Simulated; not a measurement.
# Ba2Cu4O4, r2SCAN: a self-consistent calculation at fixed positions

Program: an electronic-structure code (development build), plane waves with its own PAW datasets. The cell is strained, with displaced atoms. It was generated, and needn't be a real material. It carries a charge of +1 e.

## Input

Lengths are in Å, energies in eV and positions fractional. Keys for the starting density, mixing and convergence are left out.

```yaml
crystal:
  lattice:
    - [-0.263643, 5.881264, -0.105789]
    - [5.782758, -0.263643, -0.263312]
    - [2.991117, 2.901843, -5.297341]
  atoms:
    - { symbol: Ba, position: [0.8174, 0.12581, 0.792106] }
    - { symbol: Ba, position: [0.121492, 0.833811, 0.22139] }
    - { symbol: Cu, position: [0.513907, 0.478239, 0.994648], spin: 1.0 }
    - { symbol: Cu, position: [0.476909, 0.996589, 0.482059], spin: 1.0 }
    - { symbol: Cu, position: [0.020152, 0.543972, 0.956919], spin: 1.0 }
    - { symbol: Cu, position: [0.485803, 0.512199, 0.479917], spin: 1.0 }
    - { symbol: O, position: [0.36837, 0.093428, 0.793918] }
    - { symbol: O, position: [0.106489, 0.332879, 0.271985] }
    - { symbol: O, position: [0.615068, 0.916641, 0.243836] }
    - { symbol: O, position: [0.895757, 0.638203, 0.748765] }
kpoints:
  mp_grid: { grid: [4, 4, 4], shift: [0.0, 0.5, 0.5] }
magnetization:
  spin_polarized: true
scf:
  occupations: { method: fermi_dirac, width: 0.0674 }
hamiltonian:
  pseudopotentials: { kind: paw }
  xc: r2scan
total_charge: 1
basis:
  ecutwfc: 500
```

## Result

- Free energy: -40737.7258 eV per cell, -4073.7726 eV per atom (its zero depends on the PAW datasets)
- Energy extrapolated to zero smearing: -40737.6974 eV per cell
- Valence electrons: 119
- k-points at the start of the run: 32
- Spin: collinear
- Total spin moment of the cell: about 1.0 μB

Electrons near each atom are the smooth valence density's integral over a sphere (radii in Å: Ba 1.40, Cu 1.40, O 0.95). The spheres may overlap, only waves up to 11 Å⁻¹ are summed, and the values aren't ionic charges. The spin moments are the program's own, from other spheres that don't overlap.

| Atom | Electrons | Spin moment, μB |
|---|---|---|
| Ba 1 | 7.42 | 0.00 |
| Ba 2 | 7.47 | 0.00 |
| Cu 3 | 18.41 | 0.16 |
| Cu 4 | 18.57 | 0.28 |
| Cu 5 | 18.72 | 0.21 |
| Cu 6 | 18.30 | 0.07 |
| O 7 | 5.61 | 0.03 |
| O 8 | 5.51 | 0.05 |
| O 9 | 5.72 | 0.06 |
| O 10 | 5.67 | 0.07 |

Long-wave Fourier components of the smooth valence density, as the integral over the cell of the density times exp(-iG·r), in electrons:

| h k l | d, Å | Re | Im |
|---|---|---|---|
| 0 1 1 | 5.217 | -23.2 | -4.51 |
| 1 0 1 | 5.175 | 23.2 | 10.1 |
| 0 0 1 | 5.094 | 3.39 | 0.75 |
| 1 0 0 | 4.989 | -25.6 | -3.73 |
| 0 1 0 | 4.817 | -22.3 | 4.01 |
| 1 -1 0 | 4.307 | -5.60 | -5.89 |
| 1 1 1 | 3.925 | -0.29 | 6.02 |
| 1 -1 -1 | 3.354 | -12.3 | -3.32 |
| 1 1 2 | 3.257 | 12.2 | -6.32 |
| 1 -1 1 | 3.228 | 11.3 | -11.8 |
| 0 1 2 | 3.051 | -29.5 | -4.48 |
| 1 0 2 | 2.994 | -32.5 | -5.19 |
| 1 1 0 | 2.979 | -9.34 | 5.42 |
| 2 0 1 | 2.930 | -22.0 | -13.1 |

This state isn't known to be the ground state.
